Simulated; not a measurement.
# ReO6MgSr2, PBE: a self-consistent calculation at fixed positions

Program: an electronic-structure code (development build), plane waves with its own PAW datasets. The cell is strained, with displaced atoms. It was generated, and needn't be a real material.

## Input

Lengths are in Å, energies in eV and positions fractional. Keys for the starting density, mixing and convergence are left out.

```yaml
crystal:
  lattice:
    - [0.15959, 5.467742, 0.134391]
    - [5.437811, 0.15959, 0.188588]
    - [2.664589, 2.718096, -3.767604]
  atoms:
    - { symbol: Re, position: [0.033021, 0.008457, 0.003643] }
    - { symbol: O, position: [0.236504, 0.238628, 0.998088] }
    - { symbol: O, position: [0.246066, 0.748053, 0.003742] }
    - { symbol: O, position: [0.781505, 0.768263, 0.993099] }
    - { symbol: O, position: [0.727885, 0.242611, 0.014325] }
    - { symbol: Mg, position: [0.484192, 0.520617, 0.004049] }
    - { symbol: O, position: [0.246648, 0.276079, 0.511178] }
    - { symbol: O, position: [0.792612, 0.758428, 0.494557] }
    - { symbol: Sr, position: [0.749263, 0.234767, 0.488963] }
    - { symbol: Sr, position: [0.209624, 0.715059, 0.564568] }
kpoints:
  mp_grid: { grid: [4, 4, 5], shift: [0.0, 0.5, 0.5] }
magnetization:
  spin_polarized: false
scf:
  occupations: { method: methfessel_paxton, width: 0.0281 }
  lower_state_search: "off"
hamiltonian:
  pseudopotentials: { kind: paw }
  xc: pbe
basis:
  ecutwfc: 420
```

## Result

- Free energy: -23292.2521 eV per cell, -2329.2252 eV per atom (its zero depends on the PAW datasets)
- Energy extrapolated to zero smearing: -23292.2520 eV per cell
- Valence electrons: 81
- k-points at the start of the run: 40
- Spin: not polarised

Electrons near each atom are the smooth valence density's integral over a sphere (radii in Å: Re 1.40, O 0.95, Mg 1.40, Sr 1.40). The spheres may overlap, only waves up to 11 Å⁻¹ are summed, and the values aren't ionic charges.

| Atom | Electrons |
|---|---|
| Re 1 | 15.32 |
| O 2 | 5.93 |
| O 3 | 5.94 |
| O 4 | 5.74 |
| O 5 | 5.72 |
| Mg 6 | 10.53 |
| O 7 | 5.76 |
| O 8 | 5.77 |
| Sr 9 | 8.10 |
| Sr 10 | 8.17 |

Long-wave Fourier components of the smooth valence density, as its integral over the cell times exp(-iG·r), in electrons:

| h k l | d, Å | Re | Im |
|---|---|---|---|
| 0 1 0 | 4.605 | 2.55 | 0.44 |
| 1 0 0 | 4.578 | 6.66 | -3.00 |
| 1 0 1 | 4.385 | 3.88 | -2.78 |
| 0 1 1 | 4.326 | 2.03 | 0.37 |
| 1 1 1 | 3.958 | 15.8 | -6.23 |
| 0 0 1 | 3.919 | 16.5 | 1.44 |
| 1 -1 0 | 3.743 | 15.4 | -0.43 |
| 1 1 0 | 2.907 | 14.6 | 4.01 |
| 2 0 1 | 2.728 | 12.9 | -3.55 |
| 1 -1 1 | 2.726 | 13.3 | -1.26 |
| 0 2 1 | 2.711 | 13.0 | -3.51 |
| 1 -1 -1 | 2.687 | 13.1 | 0.39 |
| 1 1 2 | 2.677 | 13.3 | -0.69 |
| 2 1 1 | 2.428 | -3.58 | -3.79 |

This state isn't known to be the ground state.
